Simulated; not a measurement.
# S4Sb4I4, RPBE: a self-consistent calculation at fixed positions

Program: an electronic-structure code (development build), plane waves with its own PAW datasets. The cell is strained, with displaced atoms. It was generated, and needn't be a real material.

## Input

Lengths are in Å, energies in eV and positions fractional. Keys for the starting density, mixing and convergence are left out.

```yaml
crystal:
  lattice:
    - [8.275861, -0.061553, -0.119391]
    - [-0.073185, 10.326109, 0.006894]
    - [-0.057454, 0.00279, 4.073952]
  atoms:
    - { symbol: S, position: [0.832601, 0.047481, 0.277281] }
    - { symbol: S, position: [0.162023, 0.941026, 0.71617] }
    - { symbol: S, position: [0.318545, 0.473972, 0.266154] }
    - { symbol: S, position: [0.694965, 0.541938, 0.80291] }
    - { symbol: Sb, position: [0.08622, 0.111503, 0.220801] }
    - { symbol: Sb, position: [0.852976, 0.853662, 0.791596] }
    - { symbol: Sb, position: [0.628642, 0.376767, 0.234012] }
    - { symbol: Sb, position: [0.384449, 0.605104, 0.736166] }
    - { symbol: I, position: [0.550495, 0.843809, 0.209711] }
    - { symbol: I, position: [0.452655, 0.177743, 0.750183] }
    - { symbol: I, position: [0.005385, 0.680084, 0.25516] }
    - { symbol: I, position: [0.965481, 0.322753, 0.678256] }
kpoints:
  mp_grid: { grid: [2, 2, 5], shift: [0.5, 0.0, 0.0] }
magnetization:
  spin_polarized: false
scf:
  occupations: { method: fermi_dirac }
  lower_state_search: "off"
hamiltonian:
  pseudopotentials: { kind: paw }
  xc: rpbe
basis:
  ecutwfc: 420
```

## Result

- Free energy: -59683.9856 eV per cell, -4973.6655 eV per atom (its zero depends on the PAW datasets)
- Energy extrapolated to zero smearing: -59683.9816 eV per cell
- Valence electrons: 152
- k-points at the start of the run: 10
- Spin: not polarised

Electrons near each atom are the smooth valence density's integral over a sphere (radii in Å: S 1.32, Sb 1.40, I 1.40). The spheres may overlap, only waves up to 11 Å⁻¹ are summed, and the values aren't ionic charges.

| Atom | Electrons |
|---|---|
| S 1 | 5.45 |
| S 2 | 5.18 |
| S 3 | 5.34 |
| S 4 | 5.25 |
| Sb 5 | 13.09 |
| Sb 6 | 12.82 |
| Sb 7 | 12.81 |
| Sb 8 | 12.95 |
| I 9 | 15.09 |
| I 10 | 15.06 |
| I 11 | 15.10 |
| I 12 | 15.09 |

Long-wave Fourier components of the smooth valence density, as its integral over the cell times exp(-iG·r), in electrons:

| h k l | d, Å | Re | Im |
|---|---|---|---|
| 0 1 0 | 10.325 | -0.07 | 0.85 |
| 1 0 0 | 8.273 | 2.79 | 8.04 |
| 1 -1 0 | 6.502 | 13.2 | -0.13 |
| 1 1 0 | 6.411 | 4.46 | 1.71 |
| 0 2 0 | 5.163 | -14.1 | 2.00 |
| 1 -2 0 | 4.409 | 25.9 | -1.77 |
| 1 2 0 | 4.351 | -36.8 | -8.99 |
| 2 0 0 | 4.136 | 38.4 | 5.12 |
| 0 0 1 | 4.073 | 1.58 | -1.27 |
| 2 -1 0 | 3.859 | 9.93 | -0.62 |
| 2 1 0 | 3.821 | -4.07 | -9.65 |
| 0 1 1 | 3.790 | 14.5 | 3.55 |
| 0 1 -1 | 3.787 | -4.15 | 9.97 |
| 1 0 -1 | 3.696 | -11.1 | 8.46 |

This state isn't known to be the ground state.
